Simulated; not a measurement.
# O2LiTlYb4Pd4Pb2, BLYP: a self-consistent calculation at fixed positions

Program: an electronic-structure code (development build), plane waves with its own PAW datasets. The cell is a stack of two films. It was generated, and needn't be a real material.

## Input

Lengths are in Å, energies in eV and positions fractional. Keys for the starting density, mixing and convergence are left out.

```yaml
crystal:
  lattice:
    - [7.296443, -0.008157, -0.01866]
    - [-0.393086, -3.432714, 0.007804]
    - [-0.031104, -0.023961, 12.120981]
  atoms:
    - { symbol: O, position: [0.717019, 0.029811, 0.139281] }
    - { symbol: O, position: [0.259483, 0.29034, 0.104444] }
    - { symbol: Li, position: [0.967739, 0.623451, 0.122003] }
    - { symbol: Tl, position: [0.57372, 0.426821, 0.040187] }
    - { symbol: Yb, position: [0.67551, 0.112397, 0.538103] }
    - { symbol: Yb, position: [0.831868, 0.116791, 0.919492] }
    - { symbol: Yb, position: [0.335837, 0.123597, 0.276443] }
    - { symbol: Yb, position: [0.193905, 0.169113, 0.650999] }
    - { symbol: Pd, position: [0.885597, 0.615025, 0.68859] }
    - { symbol: Pd, position: [0.637472, 0.685308, 0.315643] }
    - { symbol: Pd, position: [0.139074, 0.67517, 0.870348] }
    - { symbol: Pd, position: [0.38988, 0.660676, 0.514255] }
    - { symbol: Pb, position: [0.504699, 0.621682, 0.77653] }
    - { symbol: Pb, position: [0.988898, 0.623956, 0.412997] }
kpoints:
  mp_grid: { grid: [3, 5, 2], shift: [0.5, 0.5, 0.0] }
magnetization:
  spin_polarized: false
scf:
  occupations: { method: gaussian, width: 0.1429 }
  lower_state_search: "off"
hamiltonian:
  pseudopotentials: { kind: paw }
  xc: blyp
basis:
  ecutwfc: 420
```

## Result

- Free energy: -119911.8181 eV per cell, -8565.1299 eV per atom (its zero depends on the PAW datasets)
- Energy extrapolated to zero smearing: -119911.7380 eV per cell
- Valence electrons: 224
- k-points at the start of the run: 16
- Spin: not polarised

Electrons near each atom are the smooth valence density's integral over a sphere (radii in Å: O 0.95, Li 1.40, Tl 1.40, Yb 1.40, Pd 1.40, Pb 1.40). The spheres may overlap, only waves up to 11 Å⁻¹ are summed, and the values aren't ionic charges.

| Atom | Electrons |
|---|---|
| O 1 | 5.53 |
| O 2 | 5.49 |
| Li 3 | 2.38 |
| Tl 4 | 11.41 |
| Yb 5 | 22.23 |
| Yb 6 | 22.15 |
| Yb 7 | 22.09 |
| Yb 8 | 22.17 |
| Pd 9 | 17.31 |
| Pd 10 | 17.21 |
| Pd 11 | 17.17 |
| Pd 12 | 17.43 |
| Pb 13 | 12.12 |
| Pb 14 | 12.10 |

Long-wave Fourier components of the smooth valence density, as its integral over the cell times exp(-iG·r), in electrons:

| h k l | d, Å | Re | Im |
|---|---|---|---|
| 0 0 1 | 12.121 | -25.3 | 20.2 |
| 1 0 0 | 7.250 | -12.5 | 6.19 |
| 1 0 -1 | 6.235 | 16.2 | -22.4 |
| 1 0 1 | 6.209 | 13.0 | 39.9 |
| 0 0 2 | 6.060 | 0.11 | 4.24 |
| 1 0 -2 | 4.660 | 7.38 | 16.8 |
| 1 0 2 | 4.639 | -10.2 | 33.7 |
| 0 0 3 | 4.040 | 10.4 | 32.2 |
| 2 0 0 | 3.625 | -27.8 | -1.33 |
| 1 0 -3 | 3.536 | 8.98 | 1.95 |
| 1 0 3 | 3.522 | 13.8 | -5.25 |
| 2 0 -1 | 3.477 | -3.45 | 2.13 |
| 2 0 1 | 3.469 | 5.10 | 3.10 |
| 0 1 0 | 3.433 | 3.15 | -4.33 |

This state isn't known to be the ground state.
